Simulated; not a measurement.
# Cu4S8Y4, a composed functional: a self-consistent calculation at fixed positions

Program: an electronic-structure code (development build), plane waves with its own PAW datasets. The cell is a slab in vacuum. It was generated, and needn't be a real material.

## Input

Lengths are in Å, energies in eV and positions fractional. Keys for the starting density, mixing and convergence are left out.

```yaml
crystal:
  lattice:
    - [4.070944, 0.0, 0.0]
    - [-0.454903, 6.476467, 0.0]
    - [0.0, 0.0, 29.11454765]
  atoms:
    - { symbol: Cu, position: [0.237742, 0.385125, 0.29195027] }
    - { symbol: Cu, position: [0.712968, 0.874817, 0.56591421] }
    - { symbol: Cu, position: [0.233837, 0.097104, 0.51749174] }
    - { symbol: Cu, position: [0.741906, 0.603077, 0.34004231] }
    - { symbol: S, position: [0.251998, 0.754512, 0.29877024] }
    - { symbol: S, position: [0.727651, 0.244606, 0.5585064] }
    - { symbol: S, position: [0.236048, 0.725659, 0.52522471] }
    - { symbol: S, position: [0.732866, 0.237002, 0.33065949] }
    - { symbol: "Y", position: [0.223252, 0.478712, 0.60311808] }
    - { symbol: "Y", position: [0.706612, 0.969764, 0.70804973] }
    - { symbol: "Y", position: [0.245818, 0.002169, 0.37741328] }
    - { symbol: "Y", position: [0.721608, 0.497707, 0.47907155] }
    - { symbol: S, position: [0.223544, 0.2065, 0.67471761] }
    - { symbol: S, position: [0.718836, 0.709077, 0.63484551] }
    - { symbol: S, position: [0.222984, 0.256116, 0.448787] }
    - { symbol: S, position: [0.733487, 0.762645, 0.40897135] }
kpoints:
  mp_grid: { grid: [5, 3, 1], shift: [0.0, 0.0, 0.0] }
magnetization:
  spin_polarized: false
scf:
  occupations: { method: methfessel_paxton, width: 0.0486 }
  lower_state_search: "off"
hamiltonian:
  pseudopotentials: { kind: paw }
  xc: { exchange: { slater: 0.37, b88: 0.63 }, correlation: lda }
efield:
  axis: 3
  dipole_correction: true
basis:
  ecutwfc: 420
```

## Result

- Free energy: -49127.1214 eV per cell, -3070.4451 eV per atom (its zero depends on the PAW datasets)
- Energy extrapolated to zero smearing: -49127.1212 eV per cell
- Valence electrons: 168
- k-points at the start of the run: 8
- Spin: not polarised

Electrons near each atom are the smooth valence density's integral over a sphere (radii in Å: Cu 1.40, S 1.32, Y 1.40). The spheres may overlap, only waves up to 11 Å⁻¹ are summed, and the values aren't ionic charges.

| Atom | Electrons |
|---|---|
| Cu 1 | 18.20 |
| Cu 2 | 18.50 |
| Cu 3 | 18.51 |
| Cu 4 | 18.47 |
| S 5 | 5.22 |
| S 6 | 5.44 |
| S 7 | 5.45 |
| S 8 | 5.34 |
| Y 9 | 8.82 |
| Y 10 | 8.72 |
| Y 11 | 8.81 |
| Y 12 | 8.82 |
| S 13 | 5.34 |
| S 14 | 5.48 |
| S 15 | 5.50 |
| S 16 | 5.49 |

Long-wave Fourier components of the smooth valence density, as its integral over the cell times exp(-iG·r), in electrons:

| h k l | d, Å | Re | Im |
|---|---|---|---|
| 0 0 1 | 29.114 | -115 | -19.7 |
| 0 0 2 | 14.557 | 16.0 | 7.19 |
| 0 0 3 | 9.705 | 26.5 | 28.6 |
| 0 0 4 | 7.279 | 2.87 | -49.3 |
| 0 1 0 | 6.476 | -0.22 | 1.64 |
| 0 1 1 | 6.322 | -11.0 | 25.8 |
| 0 1 -1 | 6.322 | -3.50 | -32.0 |
| 0 1 2 | 5.917 | 22.5 | -18.3 |
| 0 1 -2 | 5.917 | 18.7 | 22.3 |
| 0 0 5 | 5.823 | -34.9 | 36.1 |
| 0 1 3 | 5.387 | -23.1 | -0.43 |
| 0 1 -3 | 5.387 | -22.6 | 16.4 |
| 0 0 6 | 4.852 | 21.4 | -9.39 |
| 0 1 4 | 4.838 | 16.1 | -9.09 |

This state isn't known to be the ground state.
